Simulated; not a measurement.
# S2, PBE0: a self-consistent calculation at fixed positions

Program: an electronic-structure code (development build), plane waves with its own PAW datasets. The cell is a known structure type with other elements put in, at an estimated volume. It was generated, and needn't be a real material.

## Input

Lengths are in Å, energies in eV and positions fractional. Keys for the starting density, mixing and convergence are left out.

```yaml
crystal:
  lattice:
    - [2.090684, 3.621165, 0.0]
    - [-2.090684, 3.621165, 0.0]
    - [0.0, -2.41411, 5.006273]
  atoms:
    - { symbol: S, position: [0.0577, 0.0577, 0.1731] }
    - { symbol: S, position: [0.9423, 0.9423, 0.8269] }
kpoints:
  mp_grid: { grid: [3, 3, 2], shift: [0, 0, 0] }
magnetization:
  spin_polarized: false
scf:
  occupations: { method: fermi_dirac }
hamiltonian:
  pseudopotentials: { kind: paw }
  xc: pbe0
basis:
  ecutwfc: 420
```

## Result

The hybrid ran on the mesh above. Its free energy and density were then corrected to a 5×5×4 mesh, by adding the change that a PBE run showed between the two meshes.

- Free energy: -1803.2601 eV per cell, -901.6300 eV per atom (its zero depends on the PAW datasets)
- Valence electrons: 12
- k-points at the start of the run: 8
- Spin: not polarised

Electrons near each atom are the smooth valence density's integral over a sphere (radii in Å: S 1.32). The spheres may overlap, only waves up to 11 Å⁻¹ are summed, and the values aren't ionic charges.

| Atom | Electrons |
|---|---|
| S 1 | 5.66 |
| S 2 | 5.66 |

Long-wave Fourier components of the smooth valence density, as its integral over the cell times exp(-iG·r), in electrons:

| h k l | d, Å | Re | Im |
|---|---|---|---|
| 0 0 1 | 5.006 | 4.06 | 0.00 |
| 0 1 0 | 3.520 | 5.90 | 0.00 |
| 1 1 -1 | 3.520 | 5.98 | 0.00 |
| 1 0 0 | 3.520 | 5.90 | 0.00 |
| 1 1 0 | 3.262 | 4.38 | 0.00 |
| 0 1 -1 | 3.262 | 4.34 | 0.00 |
| 1 0 -1 | 3.262 | 4.34 | 0.00 |
| 0 1 1 | 2.607 | 0.60 | 0.00 |
| 1 0 1 | 2.607 | 0.60 | 0.00 |
| 1 1 -2 | 2.607 | 0.59 | 0.00 |
| 0 0 2 | 2.503 | -1.98 | 0.00 |
| 1 1 1 | 2.312 | -0.58 | 0.00 |
| 0 1 -2 | 2.312 | -0.52 | 0.00 |
| 1 0 -2 | 2.312 | -0.52 | 0.00 |

A later search on this cell and these settings reached a state 18 meV per atom lower, so the state above isn't the ground state.
